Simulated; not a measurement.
# Lu2Si2Au2, PBE: a self-consistent calculation at fixed positions

Program: an electronic-structure code (development build), plane waves with its own PAW datasets. The cell is strained, with displaced atoms. It was generated, and needn't be a real material.

## Input

Lengths are in Å, energies in eV and positions fractional. Keys for the starting density, mixing and convergence are left out.

```yaml
crystal:
  lattice:
    - [2.169093, 3.6734, 0.026691]
    - [-2.172116, 3.675145, -0.001045]
    - [0.046482, 0.024814, 7.086271]
  atoms:
    - { symbol: Lu, position: [0.945201, 0.104847, 0.994859] }
    - { symbol: Lu, position: [0.02266, 0.028691, 0.509979] }
    - { symbol: Si, position: [0.330472, 0.312541, 0.282119] }
    - { symbol: Si, position: [0.299099, 0.381662, 0.683835] }
    - { symbol: Au, position: [0.663897, 0.645184, 0.249252] }
    - { symbol: Au, position: [0.667086, 0.676023, 0.773302] }
kpoints:
  mp_grid: { grid: [5, 5, 3], shift: [0.5, 0.5, 0.5] }
magnetization:
  spin_polarized: false
scf:
  occupations: { method: fermi_dirac }
  lower_state_search: "off"
hamiltonian:
  pseudopotentials: { kind: paw }
  xc: pbe
basis:
  ecutwfc: 420
```

## Result

- Free energy: -57038.5893 eV per cell, -9506.4315 eV per atom (its zero depends on the PAW datasets)
- Energy extrapolated to zero smearing: -57038.5603 eV per cell
- Valence electrons: 96
- k-points at the start of the run: 38
- Spin: not polarised

Electrons near each atom are the smooth valence density's integral over a sphere (radii in Å: Lu 1.40, Si 1.40, Au 1.40). The spheres may overlap, only waves up to 11 Å⁻¹ are summed, and the values aren't ionic charges.

| Atom | Electrons |
|---|---|
| Lu 1 | 22.94 |
| Lu 2 | 23.08 |
| Si 3 | 3.60 |
| Si 4 | 3.60 |
| Au 5 | 18.14 |
| Au 6 | 18.13 |

Long-wave Fourier components of the smooth valence density, as the integral over the cell of the density times exp(-iG·r), in electrons:

| h k l | d, Å | Re | Im |
|---|---|---|---|
| 0 0 1 | 7.086 | 0.67 | 1.80 |
| 0 1 0 | 3.739 | 17.5 | 5.12 |
| 1 0 0 | 3.736 | 21.8 | 24.2 |
| 1 1 0 | 3.674 | 21.9 | -33.2 |
| 0 0 2 | 3.543 | 8.83 | 2.01 |
| 1 0 1 | 3.325 | -1.57 | 13.5 |
| 0 1 -1 | 3.317 | -2.83 | -8.76 |
| 0 1 1 | 3.296 | -4.90 | -2.15 |
| 1 0 -1 | 3.285 | -1.53 | 8.90 |
| 1 1 1 | 3.271 | -1.47 | -2.54 |
| 1 1 -1 | 3.252 | 0.34 | -1.77 |
| 1 0 2 | 2.590 | 37.0 | -15.4 |
| 0 1 -2 | 2.582 | 40.8 | -25.8 |
| 0 1 2 | 2.562 | 35.9 | -29.8 |

This state isn't known to be the ground state.
